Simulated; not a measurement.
# MgCNi3, PBE: a self-consistent calculation at fixed positions

Program: an electronic-structure code (development build), plane waves with its own PAW datasets. The cell is strained, with displaced atoms. It was generated, and needn't be a real material.

## Input

Lengths are in Å, energies in eV and positions fractional. Keys for the starting density, mixing and convergence are left out.

```yaml
crystal:
  lattice:
    - [3.784297, 0.089403, -0.0283]
    - [0.089403, 3.91271, 0.039333]
    - [-0.0283, 0.039333, 3.711412]
  atoms:
    - { symbol: Mg, position: [0.974672, 0.026301, 0.009348] }
    - { symbol: C, position: [0.538734, 0.471327, 0.458382] }
    - { symbol: Ni, position: [0.006662, 0.531067, 0.525992] }
    - { symbol: Ni, position: [0.506296, 0.039199, 0.490355] }
    - { symbol: Ni, position: [0.457003, 0.471602, 0.992472] }
kpoints:
  mp_grid: { grid: [5, 5, 5], shift: [0.0, 0.5, 0.5] }
magnetization:
  spin_polarized: false
scf:
  occupations: { method: fermi_dirac }
  lower_state_search: "off"
hamiltonian:
  pseudopotentials: { kind: paw }
  xc: pbe
basis:
  ecutwfc: 420
```

## Result

- Free energy: -19693.7715 eV per cell, -3938.7543 eV per atom (its zero depends on the PAW datasets)
- Energy extrapolated to zero smearing: -19693.7214 eV per cell
- Valence electrons: 68
- k-points at the start of the run: 63
- Spin: not polarised

Electrons near each atom are the smooth valence density's integral over a sphere (radii in Å: Mg 1.40, C 1.06, Ni 1.38). The spheres may overlap, only waves up to 11 Å⁻¹ are summed, and the values aren't ionic charges.

| Atom | Electrons |
|---|---|
| Mg 1 | 9.29 |
| C 2 | 4.37 |
| Ni 3 | 18.22 |
| Ni 4 | 18.31 |
| Ni 5 | 18.38 |

Long-wave Fourier components of the smooth valence density, as its integral over the cell times exp(-iG·r), in electrons:

| h k l | d, Å | Re | Im |
|---|---|---|---|
| 0 1 0 | 3.909 | -10.0 | -5.30 |
| 1 0 0 | 3.781 | -9.39 | -2.10 |
| 0 0 1 | 3.711 | -9.55 | 1.03 |
| 1 1 0 | 2.783 | -4.54 | 12.3 |
| 0 1 1 | 2.720 | -4.75 | -5.63 |
| 1 0 -1 | 2.670 | -4.18 | -5.27 |
| 0 1 -1 | 2.663 | -3.42 | 0.90 |
| 1 -1 0 | 2.656 | -4.24 | -2.17 |
| 1 0 1 | 2.628 | -3.21 | -0.40 |
| 1 1 1 | 2.230 | 36.2 | -2.31 |
| 1 1 -1 | 2.223 | 37.1 | 0.54 |
| 1 -1 -1 | 2.187 | 37.4 | 8.88 |
| 1 -1 1 | 2.134 | 36.9 | 6.15 |
| 0 2 0 | 1.954 | 34.5 | -6.64 |

This state isn't known to be the ground state.
